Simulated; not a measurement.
# La2O2Se, a composed functional: a self-consistent calculation at fixed positions

Program: an electronic-structure code (development build), plane waves with its own PAW datasets. The cell is a known structure type with other elements put in, at an estimated volume, with no exact symmetry. It was generated, and needn't be a real material.

## Input

Lengths are in Å, energies in eV and positions fractional. Keys for the starting density, mixing and convergence are left out.

```yaml
crystal:
  lattice:
    - [2.01381511, 3.4509415, -0.01310708]
    - [-2.10555873, 3.50391022, -0.05760713]
    - [0.07789064, -0.07146109, 6.9367407]
  atoms:
    - { symbol: La, position: [0.335007, 0.317948, 0.29718] }
    - { symbol: La, position: [0.669747, 0.675637, 0.705123] }
    - { symbol: O, position: [0.335795, 0.3318, 0.614339] }
    - { symbol: O, position: [0.663851, 0.656747, 0.385002] }
    - { symbol: Se, position: [0.995608, 0.998084, 0.996545] }
kpoints:
  mp_grid: { grid: [5, 5, 3], shift: [0.5, 0.5, 0.5] }
magnetization:
  spin_polarized: false
scf:
  occupations: { method: gaussian, width: 0.1059 }
  lower_state_search: "off"
hamiltonian:
  pseudopotentials: { kind: paw }
  xc: { exchange: { slater: 0.79, rpbe: 0.21 }, correlation: lda }
basis:
  ecutwfc: 420
```

## Result

- Free energy: -18797.3237 eV per cell, -3759.4647 eV per atom (its zero depends on the PAW datasets)
- Energy extrapolated to zero smearing: -18797.3237 eV per cell
- Valence electrons: 50
- k-points at the start of the run: 38
- Spin: not polarised

Electrons near each atom are the smooth valence density's integral over a sphere (radii in Å: La 1.40, O 0.95, Se 1.40). The spheres may overlap, only waves up to 11 Å⁻¹ are summed, and the values aren't ionic charges.

| Atom | Electrons |
|---|---|
| La 1 | 8.36 |
| La 2 | 8.35 |
| O 3 | 5.71 |
| O 4 | 5.71 |
| Se 5 | 15.16 |

Long-wave Fourier components of the smooth valence density, as the integral over the cell of the density times exp(-iG·r), in electrons:

| h k l | d, Å | Re | Im |
|---|---|---|---|
| 0 0 1 | 6.934 | 1.23 | 0.34 |
| 0 1 0 | 3.583 | 2.29 | -0.14 |
| 1 0 0 | 3.503 | 1.74 | 0.40 |
| 1 1 0 | 3.476 | 1.53 | 0.27 |
| 0 0 2 | 3.467 | 4.82 | 0.65 |
| 0 1 -1 | 3.222 | 19.0 | 0.08 |
| 0 1 1 | 3.146 | 13.8 | 0.65 |
| 1 0 1 | 3.138 | 14.2 | 0.72 |
| 1 1 -1 | 3.133 | 14.6 | 0.44 |
| 1 0 -1 | 3.117 | 18.1 | 0.00 |
| 1 1 1 | 3.083 | 17.1 | 0.59 |
| 0 1 -2 | 2.529 | 15.0 | -0.14 |
| 1 1 -2 | 2.480 | 7.29 | -0.18 |
| 1 0 2 | 2.475 | 7.19 | 0.49 |

This state isn't known to be the ground state.
